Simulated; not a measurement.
# Se4Tb2Rb2, PBE: a self-consistent calculation at fixed positions

Program: an electronic-structure code (development build), plane waves with its own PAW datasets. The cell matches entry 4318775 of the Crystallography Open Database, at 0.983 times its volume per atom.

## Input

Lengths are in Å, energies in eV and positions fractional. Keys for the starting density, mixing and convergence are left out.

```yaml
crystal:
  lattice:
    - [2.09747808, -1.21097708, 15.66162031]
    - [-2.09747808, 1.21097708, 7.83081015]
    - [2.09747808, 3.63293124, 0.0]
  atoms:
    - { symbol: Se, position: [0.23272, 0.23272, 0.0] }
    - { symbol: Se, position: [0.73272, 0.23272, 0.5] }
    - { symbol: Se, position: [0.26728, 0.76728, 0.5] }
    - { symbol: Se, position: [0.76728, 0.76728, 0.0] }
    - { symbol: Tb, position: [0.0, 0.5, 0.5] }
    - { symbol: Tb, position: [0.5, 0.5, 0.0] }
    - { symbol: Rb, position: [0.0, 0.0, 0.0] }
    - { symbol: Rb, position: [0.5, 0.0, 0.5] }
kpoints:
  mp_grid: { grid: [3, 5, 4], shift: [0.5, 0.0, 0.0] }
magnetization:
  spin_polarized: true
scf:
  occupations: { method: fermi_dirac, width: 0.1101 }
hamiltonian:
  pseudopotentials: { kind: paw }
  xc: pbe
basis:
  ecutwfc: 420
```

## Result

- Free energy: -48312.2931 eV per cell, -6039.0366 eV per atom (its zero depends on the PAW datasets)
- Energy extrapolated to zero smearing: -48312.1557 eV per cell
- Valence electrons: 120
- k-points at the start of the run: 31 (the crystal's symmetry wasn't imposed)
- Spin: collinear
- Total spin moment of the cell: about 0.0 μB

Electrons near each atom are the smooth valence density's integral over a sphere (radii in Å: Se 1.40, Tb 1.40, Rb 1.40). The spheres may overlap, only waves up to 11 Å⁻¹ are summed, and the values aren't ionic charges. The spin moments are the program's own, from other spheres that don't overlap.

| Atom | Electrons | Spin moment, μB |
|---|---|---|
| Se 1 | 15.12 | -0.01 |
| Se 2 | 15.12 | 0.01 |
| Se 3 | 15.12 | 0.01 |
| Se 4 | 15.12 | -0.01 |
| Tb 5 | 16.68 | -5.85 |
| Tb 6 | 16.68 | 5.85 |
| Rb 7 | 7.46 | 0.00 |
| Rb 8 | 7.46 | 0.00 |

Long-wave Fourier components of the smooth valence density, as its integral over the cell times exp(-iG·r), in electrons:

| h k l | d, Å | Re | Im |
|---|---|---|---|
| 2 1 0 | 7.831 | -38.3 | 0.00 |
| 4 2 0 | 3.915 | -2.22 | 0.00 |
| 1 0 1 | 3.590 | -10.4 | 0.00 |
| 0 1 0 | 3.590 | -10.4 | 0.00 |
| 1 0 -1 | 3.590 | -10.4 | 0.00 |
| 2 0 0 | 3.471 | -11.4 | 0.00 |
| 1 1 -1 | 3.471 | -11.4 | 0.00 |
| 1 1 1 | 3.471 | -11.4 | 0.00 |
| 3 1 1 | 3.090 | 72.7 | 0.00 |
| 2 2 0 | 3.090 | 72.7 | 0.00 |
| 3 1 -1 | 3.090 | 72.7 | 0.00 |
| 4 1 0 | 2.874 | 7.55 | 0.00 |
| 3 2 -1 | 2.874 | 7.56 | 0.00 |
| 3 2 1 | 2.874 | 7.56 | 0.00 |

This state isn't known to be the ground state. An open f shell has many self-consistent states, and a run often ends in a higher one.
